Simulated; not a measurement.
# P2K4BeCu, PBE +U: a self-consistent calculation at fixed positions

Program: an electronic-structure code (development build), plane waves with its own PAW datasets. The cell is a crystal's, with a point defect. It was generated, and needn't be a real material.

## Input

Lengths are in Å, energies in eV and positions fractional. Keys for the starting density, mixing and convergence are left out.

```yaml
crystal:
  lattice:
    - [5.59376, 0.000618, -0.010138]
    - [-2.796345, 4.852158, -0.003152]
    - [-0.015556, -3.249206, 8.429871]
  atoms:
    - { symbol: P, position: [0.067015, 0.146569, 0.235223] }
    - { symbol: P, position: [0.8986, 0.8165, 0.74876] }
    - { symbol: K, position: [0.368105, 0.748636, 0.13615] }
    - { symbol: K, position: [0.57777, 0.212866, 0.860016] }
    - { symbol: K, position: [0.18176, 0.408746, 0.629885] }
    - { symbol: K, position: [0.792237, 0.59354, 0.38067] }
    - { symbol: Be, position: [0.008469, 0.00471, 0.99887] }
    - { symbol: Cu, position: [0.352125, 0.944095, 0.546616] }
  symmetry: { detect: false, time_reversal: true }
kpoints:
  mp_grid: { grid: [4, 4, 2], shift: [0.0, 0.5, 0.0] }
magnetization:
  spin_polarized: true
scf:
  occupations: { method: methfessel_paxton, width: 0.0197 }
  lower_state_search: "off"
hamiltonian:
  pseudopotentials: { kind: paw }
  xc: pbe
  hubbard:
    projectors: all-electron-ortho-atomic
    sites: [{ species: Cu, l: d, u_eff: 4.78 }]
total_charge: 2
basis:
  ecutwfc: 420
```

## Result

- Free energy: -14388.5486 eV per cell, -1798.5686 eV per atom (its zero depends on the PAW datasets)
- Energy extrapolated to zero smearing: -14388.5486 eV per cell
- Valence electrons: 65
- k-points at the start of the run: 16
- Spin: collinear
- Total spin moment of the cell: about 1.0 μB

Electrons near each atom are the smooth valence density's integral over a sphere (radii in Å: P 1.39, K 1.40, Be 1.31, Cu 1.40). The spheres may overlap, only waves up to 11 Å⁻¹ are summed, and the values aren't ionic charges. The spin moments are the program's own, from other spheres that don't overlap.

| Atom | Electrons | Spin moment, μB |
|---|---|---|
| P 1 | 4.21 | 0.19 |
| P 2 | 4.16 | 0.13 |
| K 3 | 7.80 | 0.01 |
| K 4 | 7.83 | 0.00 |
| K 5 | 7.82 | 0.01 |
| K 6 | 7.81 | 0.01 |
| Be 7 | 1.94 | -0.01 |
| Cu 8 | 17.98 | -0.03 |

Eigenvalues of the Hubbard occupation matrices (spin up; spin down):

- Cu 8 3d: 0.99 1.00 1.00 1.00 1.00; 0.99 1.00 1.00 1.00 1.00

Long-wave Fourier components of the smooth valence density, as its integral over the cell times exp(-iG·r), in electrons:

| h k l | d, Å | Re | Im |
|---|---|---|---|
| 0 0 1 | 8.424 | -16.5 | 5.81 |
| 0 1 -1 | 4.768 | -12.6 | -10.8 |
| 1 -1 0 | 4.761 | -13.2 | -9.53 |
| 1 0 0 | 4.756 | -8.89 | -14.4 |
| 1 0 -1 | 4.533 | -2.14 | 14.4 |
| 0 1 0 | 4.525 | 10.5 | 6.34 |
| 1 -1 1 | 4.522 | 10.6 | 4.24 |
| 0 0 2 | 4.212 | 6.47 | -9.84 |
| 0 1 -2 | 3.855 | 2.41 | 12.1 |
| 1 -1 -1 | 3.848 | 2.84 | 12.7 |
| 1 0 1 | 3.837 | 4.65 | 7.16 |
| 1 0 -2 | 3.507 | 15.1 | -12.8 |
| 1 -1 2 | 3.495 | 1.90 | 0.66 |
| 0 1 1 | 3.495 | 2.02 | -0.79 |

This state isn't known to be the ground state.
